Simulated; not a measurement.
# TiO3La, a composed functional: a self-consistent calculation at fixed positions

Program: an electronic-structure code (development build), plane waves with its own PAW datasets. The cell is a known structure type with other elements put in, at an estimated volume. It was generated, and needn't be a real material.

## Input

Lengths are in Å, energies in eV and positions fractional. Keys for the starting density, mixing and convergence are left out.

```yaml
crystal:
  lattice:
    - [3.845855, 0.0, 0.0]
    - [0.0, 3.845855, 0.0]
    - [0.0, 0.0, 3.845855]
  atoms:
    - { symbol: Ti, position: [0.5, 0.5, 0.5] }
    - { symbol: O, position: [0.5, 0.5, 0.0] }
    - { symbol: O, position: [0.0, 0.5, 0.5] }
    - { symbol: O, position: [0.5, 0.0, 0.5] }
    - { symbol: La, position: [0.0, 0.0, 0.0] }
kpoints:
  mp_grid: { grid: [5, 5, 5], shift: [0.5, 0.5, 0.5] }
magnetization:
  spin_polarized: false
scf:
  occupations: { method: fermi_dirac }
  lower_state_search: "off"
hamiltonian:
  pseudopotentials: { kind: paw }
  xc: { exchange: r2scan, correlation: pbe }
basis:
  ecutwfc: 500
```

## Result

- Free energy: -10483.8117 eV per cell, -2096.7623 eV per atom (its zero depends on the PAW datasets)
- Energy extrapolated to zero smearing: -10483.7965 eV per cell
- Valence electrons: 41
- k-points at the start of the run: 10
- Spin: not polarised

Electrons near each atom are the smooth valence density's integral over a sphere (radii in Å: Ti 1.40, O 0.95, La 1.40). The spheres may overlap, only waves up to 11 Å⁻¹ are summed, and the values aren't ionic charges.

| Atom | Electrons |
|---|---|
| Ti 1 | 12.54 |
| O 2 | 5.85 |
| O 3 | 5.85 |
| O 4 | 5.85 |
| La 5 | 8.16 |

Long-wave Fourier components of the smooth valence density, as the integral over the cell of the density times exp(-iG·r), in electrons:

| h k l | d, Å | Re | Im |
|---|---|---|---|
| 0 0 1 | 3.846 | -8.05 | 0.00 |
| 0 1 0 | 3.846 | -8.05 | 0.00 |
| 1 0 0 | 3.846 | -8.05 | 0.00 |
| 0 1 1 | 2.719 | 5.79 | 0.00 |
| 0 1 -1 | 2.719 | 5.79 | 0.00 |
| 1 0 1 | 2.719 | 5.79 | 0.00 |
| 1 0 -1 | 2.719 | 5.79 | 0.00 |
| 1 1 0 | 2.719 | 5.79 | 0.00 |
| 1 -1 0 | 2.719 | 5.79 | 0.00 |
| 1 1 1 | 2.220 | 7.12 | 0.00 |
| 1 1 -1 | 2.220 | 7.12 | 0.00 |
| 1 -1 1 | 2.220 | 7.12 | 0.00 |
| 1 -1 -1 | 2.220 | 7.12 | 0.00 |
| 0 0 2 | 1.923 | 14.4 | 0.00 |

This state isn't known to be the ground state.
